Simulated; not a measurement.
# Ga16N15, r2SCAN: a self-consistent calculation at fixed positions

Program: an electronic-structure code (development build), plane waves with its own PAW datasets. The cell is a crystal's, with a point defect. It was generated, and needn't be a real material.

## Input

Lengths are in Å, energies in eV and positions fractional. Keys for the starting density, mixing and convergence are left out.

```yaml
crystal:
  lattice:
    - [-4.55699201, 4.55699201, 4.55699201]
    - [4.55699201, -4.55699201, 4.55699201]
    - [4.55699201, 4.55699201, -4.55699201]
  atoms:
    - { symbol: Ga, position: [0.0, 0.0, 0.001983354], spin: 0.25 }
    - { symbol: Ga, position: [0.0, 0.251983354, 0.75], spin: 0.25 }
    - { symbol: Ga, position: [0.0, 0.5, 0.5] }
    - { symbol: Ga, position: [0.0, 0.75, 0.25] }
    - { symbol: Ga, position: [0.251983354, 0.0, 0.75], spin: 0.25 }
    - { symbol: Ga, position: [0.25, 0.25, 0.5] }
    - { symbol: Ga, position: [0.25, 0.5, 0.25] }
    - { symbol: Ga, position: [0.25, 0.75, 0.0] }
    - { symbol: Ga, position: [0.5, 0.0, 0.5] }
    - { symbol: Ga, position: [0.5, 0.25, 0.25] }
    - { symbol: Ga, position: [0.5, 0.5, 0.0] }
    - { symbol: Ga, position: [0.5, 0.75, 0.75] }
    - { symbol: Ga, position: [0.75, 0.0, 0.25] }
    - { symbol: Ga, position: [0.75, 0.25, 0.0] }
    - { symbol: Ga, position: [0.75, 0.5, 0.75] }
    - { symbol: Ga, position: [0.748016646, 0.748016646, 0.498016646], spin: 0.25 }
    - { symbol: "N", position: [0.25, 0.25, 0.25] }
    - { symbol: "N", position: [0.25, 0.5, 0.0] }
    - { symbol: "N", position: [0.25, 0.75, 0.75] }
    - { symbol: "N", position: [0.25, 0.0, 0.5] }
    - { symbol: "N", position: [0.5, 0.25, 0.0] }
    - { symbol: "N", position: [0.5, 0.5, 0.75] }
    - { symbol: "N", position: [0.5, 0.75, 0.5] }
    - { symbol: "N", position: [0.5, 0.0, 0.25] }
    - { symbol: "N", position: [0.75, 0.25, 0.75] }
    - { symbol: "N", position: [0.75, 0.5, 0.5] }
    - { symbol: "N", position: [0.75, 0.75, 0.25] }
    - { symbol: "N", position: [0.75, 0.0, 0.0] }
    - { symbol: "N", position: [0.0, 0.25, 0.5] }
    - { symbol: "N", position: [0.0, 0.5, 0.25] }
    - { symbol: "N", position: [0.0, 0.75, 0.0] }
kpoints:
  mp_grid: { grid: [3, 3, 3], shift: [0.0, 0.0, 0.0] }
magnetization:
  spin_polarized: true
scf:
  occupations: { method: fermi_dirac, width: 0.0401 }
hamiltonian:
  pseudopotentials: { kind: paw }
  xc: r2scan
basis:
  ecutwfc: 500
total_charge: 2
```

## Result

- Free energy: -66452.4808 eV per cell, -2143.6284 eV per atom (its zero depends on the PAW datasets)
- Energy extrapolated to zero smearing: -66452.4698 eV per cell
- Valence electrons: 281
- k-points at the start of the run: 4
- Spin: collinear

Electrons near each atom are the smooth valence density's integral over a sphere (radii in Å: Ga 1.40, N 1.02). The spheres may overlap, only waves up to 11 Å⁻¹ are summed, and the values aren't ionic charges. The spin moments are the program's own, from other spheres that don't overlap.

| Atom | Electrons | Spin moment, μB |
|---|---|---|
| Ga 1 | 12.42 | 0.01 |
| Ga 2 | 12.42 | 0.01 |
| Ga 3 | 12.71 | 0.00 |
| Ga 4 | 12.71 | 0.00 |
| Ga 5 | 12.42 | 0.01 |
| Ga 6 | 12.71 | 0.00 |
| Ga 7 | 12.71 | 0.00 |
| Ga 8 | 12.71 | 0.00 |
| Ga 9 | 12.71 | 0.00 |
| Ga 10 | 12.71 | 0.00 |
| Ga 11 | 12.71 | 0.00 |
| Ga 12 | 12.71 | 0.00 |
| Ga 13 | 12.71 | 0.00 |
| Ga 14 | 12.71 | 0.00 |
| Ga 15 | 12.71 | 0.00 |
| Ga 16 | 12.42 | 0.01 |
| N 17 | 4.95 | 0.03 |
| N 18 | 4.95 | 0.03 |
| N 19 | 4.95 | 0.03 |
| N 20 | 4.95 | 0.03 |
| N 21 | 4.95 | 0.03 |
| N 22 | 4.95 | 0.03 |
| N 23 | 4.95 | 0.03 |
| N 24 | 4.95 | 0.03 |
| N 25 | 4.95 | 0.03 |
| N 26 | 4.95 | 0.03 |
| N 27 | 4.95 | 0.03 |
| N 28 | 4.95 | 0.03 |
| N 29 | 4.95 | 0.03 |
| N 30 | 4.95 | 0.03 |
| N 31 | 4.95 | 0.03 |

Long-wave Fourier components of the smooth valence density, as its integral over the cell times exp(-iG·r), in electrons:

| h k l | d, Å | Re | Im |
|---|---|---|---|
| 0 0 1 | 6.445 | 0.00 | -5.06 |
| 0 1 0 | 6.445 | -5.06 | 0.00 |
| 0 1 -1 | 6.445 | 0.00 | 5.06 |
| 1 0 0 | 6.445 | -5.06 | 0.00 |
| 1 0 -1 | 6.445 | 0.00 | 5.06 |
| 1 -1 0 | 6.445 | -5.06 | 0.00 |
| 1 1 -1 | 4.557 | 0.00 | 4.90 |
| 1 -1 1 | 4.557 | 0.00 | -4.90 |
| 1 -1 -1 | 4.557 | 0.00 | 4.90 |
| 0 1 1 | 3.721 | 0.20 | -4.35 |
| 0 1 -2 | 3.721 | 4.35 | 0.20 |
| 0 2 -1 | 3.721 | 0.20 | 4.35 |
| 1 0 1 | 3.721 | 0.20 | -4.35 |
| 1 0 -2 | 3.721 | 4.35 | 0.20 |

This state isn't known to be the ground state.
